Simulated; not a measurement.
# Si2Ag, a composed functional: a self-consistent calculation at fixed positions

Program: an electronic-structure code (development build), plane waves with its own PAW datasets. The cell is a known structure type with other elements put in, then strained and with its atoms displaced. It was generated, and needn't be a real material.

## Input

Lengths are in Å, energies in eV and positions fractional. Keys for the starting density, mixing and convergence are left out.

```yaml
crystal:
  lattice:
    - [3.710082, 0.051937, -0.025817]
    - [-1.810062, 2.984442, -0.034384]
    - [-0.027883, -0.058977, 3.851073]
  atoms:
    - { symbol: Si, position: [0.339942, 0.670687, 0.505895] }
    - { symbol: Si, position: [0.678495, 0.340165, 0.513704] }
    - { symbol: Ag, position: [0.992862, 0.001877, 0.984194] }
kpoints:
  mp_grid: { grid: [6, 6, 5], shift: [0.5, 0.0, 0.5] }
magnetization:
  spin_polarized: false
scf:
  occupations: { method: fermi_dirac, width: 0.0264 }
  lower_state_search: "off"
hamiltonian:
  pseudopotentials: { kind: paw }
  xc: { exchange: slater, correlation: vwn5 }
basis:
  ecutwfc: 420
```

## Result

- Free energy: -8673.5972 eV per cell, -2891.1991 eV per atom (its zero depends on the PAW datasets)
- Energy extrapolated to zero smearing: -8673.5953 eV per cell
- Valence electrons: 27
- k-points at the start of the run: 90
- Spin: not polarised

Electrons near each atom are the smooth valence density's integral over a sphere (radii in Å: Si 1.40, Ag 1.40). The spheres may overlap, only waves up to 11 Å⁻¹ are summed, and the values aren't ionic charges.

| Atom | Electrons |
|---|---|
| Si 1 | 4.27 |
| Si 2 | 4.28 |
| Ag 3 | 18.25 |

Long-wave Fourier components of the smooth valence density, as its integral over the cell times exp(-iG·r), in electrons:

| h k l | d, Å | Re | Im |
|---|---|---|---|
| 0 0 1 | 3.849 | 10.8 | 1.68 |
| 1 0 0 | 3.198 | 11.8 | 0.67 |
| 1 -1 0 | 3.118 | 11.7 | 0.77 |
| 0 1 0 | 3.008 | 11.5 | -0.11 |
| 1 0 -1 | 2.494 | 11.4 | -0.59 |
| 1 -1 1 | 2.428 | 10.9 | 1.60 |
| 1 0 1 | 2.427 | 10.9 | 1.47 |
| 1 -1 -1 | 2.417 | 10.9 | -0.44 |
| 0 1 -1 | 2.406 | 10.8 | -1.15 |
| 0 1 1 | 2.336 | 10.5 | 0.86 |
| 0 0 2 | 1.925 | 7.93 | 1.55 |
| 2 -1 0 | 1.854 | 7.19 | 0.77 |
| 1 1 0 | 1.786 | 6.61 | 0.27 |
| 1 -2 0 | 1.743 | 6.26 | 0.46 |

This state isn't known to be the ground state.
